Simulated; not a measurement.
# Sn2Sb4Tl2, a composed functional: a self-consistent calculation at fixed positions

Program: an electronic-structure code (development build), plane waves with its own PAW datasets. The cell is a known structure type with other elements put in, then strained and with its atoms displaced. It was generated, and needn't be a real material.

## Input

Lengths are in Å, energies in eV and positions fractional. Keys for the starting density, mixing and convergence are left out.

```yaml
crystal:
  lattice:
    - [-0.060601, 6.402457, 0.071618]
    - [6.514241, -0.060601, -0.091289]
    - [3.318109, 3.099309, -6.550725]
  atoms:
    - { symbol: Sn, position: [0.482306, 0.51087, 0.02496] }
    - { symbol: Sn, position: [0.237609, 0.738322, 0.518927] }
    - { symbol: Sb, position: [0.388795, 0.365368, 0.741707] }
    - { symbol: Sb, position: [0.630271, 0.125181, 0.257571] }
    - { symbol: Sb, position: [0.87494, 0.889971, 0.763525] }
    - { symbol: Sb, position: [0.102867, 0.647279, 0.231786] }
    - { symbol: Tl, position: [0.016033, 0.988309, 0.990037] }
    - { symbol: Tl, position: [0.760425, 0.256878, 0.481674] }
kpoints:
  mp_grid: { grid: [3, 3, 3], shift: [0.0, 0.0, 0.5] }
magnetization:
  spin_polarized: false
scf:
  occupations: { method: fermi_dirac }
  lower_state_search: "off"
hamiltonian:
  pseudopotentials: { kind: paw }
  xc: { exchange: r2scan, correlation: pbe }
basis:
  ecutwfc: 500
```

## Result

- Free energy: -60981.8323 eV per cell, -7622.7290 eV per atom (its zero depends on the PAW datasets)
- Energy extrapolated to zero smearing: -60981.7645 eV per cell
- Valence electrons: 114
- k-points at the start of the run: 14
- Spin: not polarised

Electrons near each atom are the smooth valence density's integral over a sphere (radii in Å: Sn 1.40, Sb 1.40, Tl 1.40). The spheres may overlap, only waves up to 11 Å⁻¹ are summed, and the values aren't ionic charges.

| Atom | Electrons |
|---|---|
| Sn 1 | 12.19 |
| Sn 2 | 12.18 |
| Sb 3 | 13.15 |
| Sb 4 | 13.16 |
| Sb 5 | 13.21 |
| Sb 6 | 13.30 |
| Tl 7 | 11.58 |
| Tl 8 | 11.46 |

Long-wave Fourier components of the smooth valence density, as its integral over the cell times exp(-iG·r), in electrons:

| h k l | d, Å | Re | Im |
|---|---|---|---|
| 0 0 1 | 6.538 | 1.30 | -0.99 |
| 0 1 1 | 5.894 | 0.37 | 5.77 |
| 1 0 0 | 5.799 | 1.29 | -0.95 |
| 0 1 0 | 5.766 | 0.34 | 2.32 |
| 1 0 1 | 5.700 | 3.67 | -1.12 |
| 1 -1 0 | 4.607 | -0.05 | -3.03 |
| 1 1 1 | 4.523 | 0.01 | 0.84 |
| 1 -1 -1 | 3.830 | 37.4 | -40.6 |
| 1 1 2 | 3.727 | 34.6 | -42.4 |
| 1 1 0 | 3.713 | 37.3 | 42.2 |
| 1 -1 1 | 3.705 | 33.4 | 39.7 |
| 0 1 2 | 3.669 | 0.90 | 10.8 |
| 1 0 -1 | 3.640 | -2.61 | -1.10 |
| 0 1 -1 | 3.577 | -0.09 | 0.43 |

This state isn't known to be the ground state.
